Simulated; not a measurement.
# Si4S4, PBE: a self-consistent calculation at fixed positions

Program: an electronic-structure code (development build), plane waves with its own PAW datasets. The cell is a known structure type with other elements put in, at an estimated volume. It was generated, and needn't be a real material.

## Input

Lengths are in Å, energies in eV and positions fractional. Keys for the starting density, mixing and convergence are left out.

```yaml
crystal:
  lattice:
    - [4.222231, 0.0, 0.0]
    - [0.0, 10.251184, 0.0]
    - [0.0, 0.0, 3.583987]
  atoms:
    - { symbol: Si, position: [0.106, 0.121, 0.25] }
    - { symbol: Si, position: [0.894, 0.879, 0.75] }
    - { symbol: Si, position: [0.606, 0.379, 0.75] }
    - { symbol: Si, position: [0.394, 0.621, 0.25] }
    - { symbol: S, position: [0.503, 0.852, 0.25] }
    - { symbol: S, position: [0.497, 0.148, 0.75] }
    - { symbol: S, position: [0.003, 0.648, 0.75] }
    - { symbol: S, position: [0.997, 0.352, 0.25] }
kpoints:
  mp_grid: { grid: [4, 2, 5], shift: [0.5, 0.5, 0.0] }
magnetization:
  spin_polarized: false
scf:
  occupations: { method: fermi_dirac }
  lower_state_search: "off"
hamiltonian:
  pseudopotentials: { kind: paw }
  xc: pbe
basis:
  ecutwfc: 420
```

## Result

- Free energy: -6151.8568 eV per cell, -768.9821 eV per atom (its zero depends on the PAW datasets)
- Energy extrapolated to zero smearing: -6151.8545 eV per cell
- Valence electrons: 40
- k-points at the start of the run: 6
- Spin: not polarised

Electrons near each atom are the smooth valence density's integral over a sphere (radii in Å: Si 1.40, S 1.32). The spheres may overlap, only waves up to 11 Å⁻¹ are summed, and the values aren't ionic charges.

| Atom | Electrons |
|---|---|
| Si 1 | 3.00 |
| Si 2 | 3.00 |
| Si 3 | 3.00 |
| Si 4 | 3.00 |
| S 5 | 5.32 |
| S 6 | 5.32 |
| S 7 | 5.32 |
| S 8 | 5.32 |

Long-wave Fourier components of the smooth valence density, as the integral over the cell of the density times exp(-iG·r), in electrons:

| h k l | d, Å | Re | Im |
|---|---|---|---|
| 0 2 0 | 5.126 | -4.47 | 0.00 |
| 1 1 0 | 3.904 | -4.64 | 0.00 |
| 1 -1 0 | 3.904 | -4.64 | 0.00 |
| 1 2 0 | 3.259 | -3.15 | 0.00 |
| 1 -2 0 | 3.259 | 3.15 | 0.00 |
| 0 2 1 | 2.937 | 5.91 | 0.00 |
| 0 2 -1 | 2.937 | -5.91 | 0.00 |
| 1 0 1 | 2.732 | -1.45 | 0.00 |
| 1 0 -1 | 2.732 | 1.45 | 0.00 |
| 1 3 0 | 2.656 | 6.63 | 0.00 |
| 1 -3 0 | 2.656 | 6.63 | 0.00 |
| 1 1 1 | 2.640 | -7.96 | 0.00 |
| 1 1 -1 | 2.640 | 7.96 | 0.00 |
| 1 -1 1 | 2.640 | 7.96 | 0.00 |

This state isn't known to be the ground state.
